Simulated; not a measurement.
# Ce2Sb2, r2SCAN: a self-consistent calculation at fixed positions

Program: an electronic-structure code (development build), plane waves with its own PAW datasets. The cell matches entry 9008615 of the Crystallography Open Database, at 1.035 times its volume per atom.

## Input

Lengths are in Å, energies in eV and positions fractional. Keys for the starting density, mixing and convergence are left out.

```yaml
crystal:
  lattice:
    - [3.23593247, 3.23593247, 6.47186495]
    - [-3.23593247, 3.23593247, 0.0]
    - [3.23593247, 3.23593247, 0.0]
  atoms:
    - { symbol: Ce, position: [0.0, 0.0, 0.0], spin: 1.0 }
    - { symbol: Ce, position: [0.5, 0.5, 0.0], spin: -1.0 }
    - { symbol: Sb, position: [0.0, 0.5, 0.5] }
    - { symbol: Sb, position: [0.5, 0.0, 0.5] }
kpoints:
  mp_grid: { grid: [3, 4, 5], shift: [0.5, 0.5, 0.0] }
magnetization:
  spin_polarized: true
scf:
  occupations: { method: fermi_dirac }
hamiltonian:
  pseudopotentials: { kind: paw }
  xc: r2scan
basis:
  ecutwfc: 500
```

## Result

- Free energy: -26183.3310 eV per cell, -6545.8328 eV per atom (its zero depends on the PAW datasets)
- Energy extrapolated to zero smearing: -26183.3006 eV per cell
- Valence electrons: 54
- k-points at the start of the run: 16
- Spin: collinear
- Total spin moment of the cell: about 0.0 μB

Electrons near each atom are the smooth valence density's integral over a sphere (radii in Å: Ce 1.40, Sb 1.40). The spheres may overlap, only waves up to 11 Å⁻¹ are summed, and the values aren't ionic charges. The spin moments are the program's own, from other spheres that don't overlap.

| Atom | Electrons | Spin moment, μB |
|---|---|---|
| Ce 1 | 9.26 | 1.00 |
| Ce 2 | 9.26 | -1.00 |
| Sb 3 | 13.29 | -0.01 |
| Sb 4 | 13.29 | 0.01 |

Long-wave Fourier components of the smooth valence density, as its integral over the cell times exp(-iG·r), in electrons:

| h k l | d, Å | Re | Im |
|---|---|---|---|
| 0 0 1 | 3.736 | -8.71 | 0.00 |
| 1 1 0 | 3.736 | -8.70 | 0.00 |
| 1 -1 0 | 3.736 | -8.70 | 0.00 |
| 2 0 1 | 3.736 | -8.71 | 0.00 |
| 2 0 0 | 3.236 | 29.2 | 0.00 |
| 1 1 1 | 3.236 | 29.2 | 0.00 |
| 1 -1 1 | 3.236 | 29.2 | 0.00 |
| 3 1 1 | 2.288 | 18.7 | 0.00 |
| 3 -1 1 | 2.288 | 18.7 | 0.00 |
| 1 1 -1 | 2.288 | 18.7 | 0.00 |
| 1 -1 -1 | 2.288 | 18.7 | 0.00 |
| 0 2 0 | 2.288 | 18.7 | 0.00 |
| 2 0 2 | 2.288 | 18.7 | 0.00 |
| 2 0 -1 | 1.951 | -8.31 | 0.00 |

This state isn't known to be the ground state. An open f shell has many self-consistent states, and a run often ends in a higher one.
